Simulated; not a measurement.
# Lu6NaBi2, a composed functional: a self-consistent calculation at fixed positions

Program: an electronic-structure code (development build), plane waves with its own PAW datasets. The cell is a known structure type with other elements put in, at an estimated volume. It was generated, and needn't be a real material.

## Input

Lengths are in Å, energies in eV and positions fractional. Keys for the starting density, mixing and convergence are left out.

```yaml
crystal:
  lattice:
    - [4.061913, 7.035437, 0.0]
    - [-4.061913, 7.035437, 0.0]
    - [0.0, 0.0, 4.364444]
  atoms:
    - { symbol: Lu, position: [0.2407, 0.7593, 0.0] }
    - { symbol: Lu, position: [0.7593, 0.0, 0.0] }
    - { symbol: Lu, position: [0.0, 0.2407, 0.0] }
    - { symbol: Na, position: [0.0, 0.0, 0.5] }
    - { symbol: Lu, position: [0.6041, 0.3959, 0.5] }
    - { symbol: Lu, position: [0.3959, 0.0, 0.5] }
    - { symbol: Lu, position: [0.0, 0.6041, 0.5] }
    - { symbol: Bi, position: [0.3333, 0.3334, 0.0] }
    - { symbol: Bi, position: [0.6667, 0.6666, 0.0] }
kpoints:
  mp_grid: { grid: [2, 2, 3], shift: [0, 0, 0] }
magnetization:
  spin_polarized: false
scf:
  occupations: { method: fermi_dirac }
hamiltonian:
  pseudopotentials: { kind: paw }
  xc:
    exchange: pbe
    correlation: pbe
    exx: { coeff: 0.1, omega: 0.111 }
basis:
  ecutwfc: 420
```

## Result

The hybrid ran on the mesh above. Its free energy and density were then corrected to a 3×3×4 mesh, by adding the change that a PBE run showed between the two meshes.

- Free energy: -114677.1775 eV per cell, -12741.9086 eV per atom (its zero depends on the PAW datasets)
- Valence electrons: 189
- k-points at the start of the run: 6
- Spin: not polarised

Electrons near each atom are the smooth valence density's integral over a sphere (radii in Å: Lu 1.40, Na 1.40, Bi 1.40). The spheres may overlap, only waves up to 11 Å⁻¹ are summed, and the values aren't ionic charges.

| Atom | Electrons |
|---|---|
| Lu 1 | 22.83 |
| Lu 2 | 22.83 |
| Lu 3 | 22.83 |
| Na 4 | 8.73 |
| Lu 5 | 22.73 |
| Lu 6 | 22.73 |
| Lu 7 | 22.73 |
| Bi 8 | 13.05 |
| Bi 9 | 13.05 |

Long-wave Fourier components of the smooth valence density, as its integral over the cell times exp(-iG·r), in electrons:

| h k l | d, Å | Re | Im |
|---|---|---|---|
| 0 1 0 | 7.035 | 7.43 | 0.00 |
| 1 0 0 | 7.035 | 7.45 | 0.00 |
| 1 1 0 | 7.035 | 7.45 | 0.00 |
| 0 0 1 | 4.364 | 14.1 | 0.00 |
| 1 -1 0 | 4.062 | -15.6 | -5.95 |
| 1 2 0 | 4.062 | -15.6 | -5.95 |
| 2 1 0 | 4.062 | -15.6 | 5.95 |
| 0 1 1 | 3.709 | 15.7 | 0.00 |
| 0 1 -1 | 3.709 | 15.7 | 0.00 |
| 1 0 1 | 3.709 | 15.7 | 0.00 |
| 1 0 -1 | 3.709 | 15.7 | 0.00 |
| 1 1 1 | 3.709 | 15.7 | 0.00 |
| 1 1 -1 | 3.709 | 15.7 | 0.00 |
| 0 2 0 | 3.518 | 7.65 | 0.00 |

This state isn't known to be the ground state.
